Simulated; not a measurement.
# Sr2Ga2H2Si2N, PBE with spin-orbit coupling: a self-consistent calculation at fixed positions

Program: an electronic-structure code (development build), plane waves with its own PAW datasets. The cell is a crystal's, with a point defect. It was generated, and needn't be a real material.

## Input

Lengths are in Å, energies in eV and positions fractional. Keys for the starting density, mixing and convergence are left out.

```yaml
crystal:
  lattice:
    - [2.158037, 3.633634, -5.144334]
    - [-2.121244, 3.622611, 0.007409]
    - [2.099942, 3.620531, 5.110515]
  atoms:
    - { symbol: Sr, position: [0.01371, 0.957199, 0.9968] }
    - { symbol: Sr, position: [0.496357, 0.071532, 0.501902] }
    - { symbol: Ga, position: [0.026854, 0.748089, 0.602621] }
    - { symbol: Ga, position: [0.570495, 0.660582, 0.120478] }
    - { symbol: H, position: [0.357103, 0.62937, 0.300706] }
    - { symbol: H, position: [0.864182, 0.696947, 0.783917] }
    - { symbol: Si, position: [0.409163, 0.308847, 0.84308] }
    - { symbol: Si, position: [0.950656, 0.33805, 0.389982] }
    - { symbol: "N", position: [0.385392, 0.943274, 0.830566] }
kpoints:
  mp_grid: { grid: [3, 5, 3], shift: [0.0, 0.5, 0.5] }
magnetization:
  noncollinear: true
  spin_orbit: true
scf:
  occupations: { method: fermi_dirac }
hamiltonian:
  pseudopotentials: { kind: paw_fr }
  xc: pbe
total_charge: 1
basis:
  ecutwfc: 420
```

## Result

- Free energy: -16351.5160 eV per cell, -1816.8351 eV per atom (its zero depends on the PAW datasets)
- Energy extrapolated to zero smearing: -16351.4720 eV per cell
- Valence electrons: 60
- k-points at the start of the run: 23
- Spin: spinor wavefunctions, with every site's spin moment under 0.01 μB

Electrons near each atom are the smooth valence density's integral over a sphere (radii in Å: Sr 1.40, Ga 1.40, H 0.66, Si 1.40, N 1.02). The spheres may overlap, only waves up to 11 Å⁻¹ are summed, and the values aren't ionic charges.

| Atom | Electrons |
|---|---|
| Sr 1 | 8.02 |
| Sr 2 | 8.14 |
| Ga 3 | 12.21 |
| Ga 4 | 12.37 |
| H 5 | 0.65 |
| H 6 | 0.67 |
| Si 7 | 4.17 |
| Si 8 | 3.25 |
| N 9 | 5.08 |

Long-wave Fourier components of the smooth valence density, as its integral over the cell times exp(-iG·r), in electrons:

| h k l | d, Å | Re | Im |
|---|---|---|---|
| 1 0 0 | 6.000 | -2.07 | -1.58 |
| 0 0 1 | 5.937 | 0.50 | 3.81 |
| 1 0 -1 | 5.127 | -13.5 | -6.29 |
| 0 1 1 | 3.889 | -2.45 | 10.9 |
| 1 1 0 | 3.880 | 0.59 | 0.32 |
| 1 0 1 | 3.670 | -0.10 | 10.6 |
| 0 1 0 | 3.663 | 6.49 | 17.2 |
| 1 1 1 | 3.625 | -3.19 | -18.8 |
| 2 0 -1 | 3.112 | 3.63 | -3.81 |
| 1 0 -2 | 3.086 | -0.83 | 3.12 |
| 2 0 0 | 3.000 | 25.0 | -4.15 |
| 1 -1 -1 | 2.993 | 2.80 | 16.6 |
| 1 1 -1 | 2.969 | 17.8 | -12.1 |
| 0 0 2 | 2.969 | 8.66 | -11.9 |

This state isn't known to be the ground state.
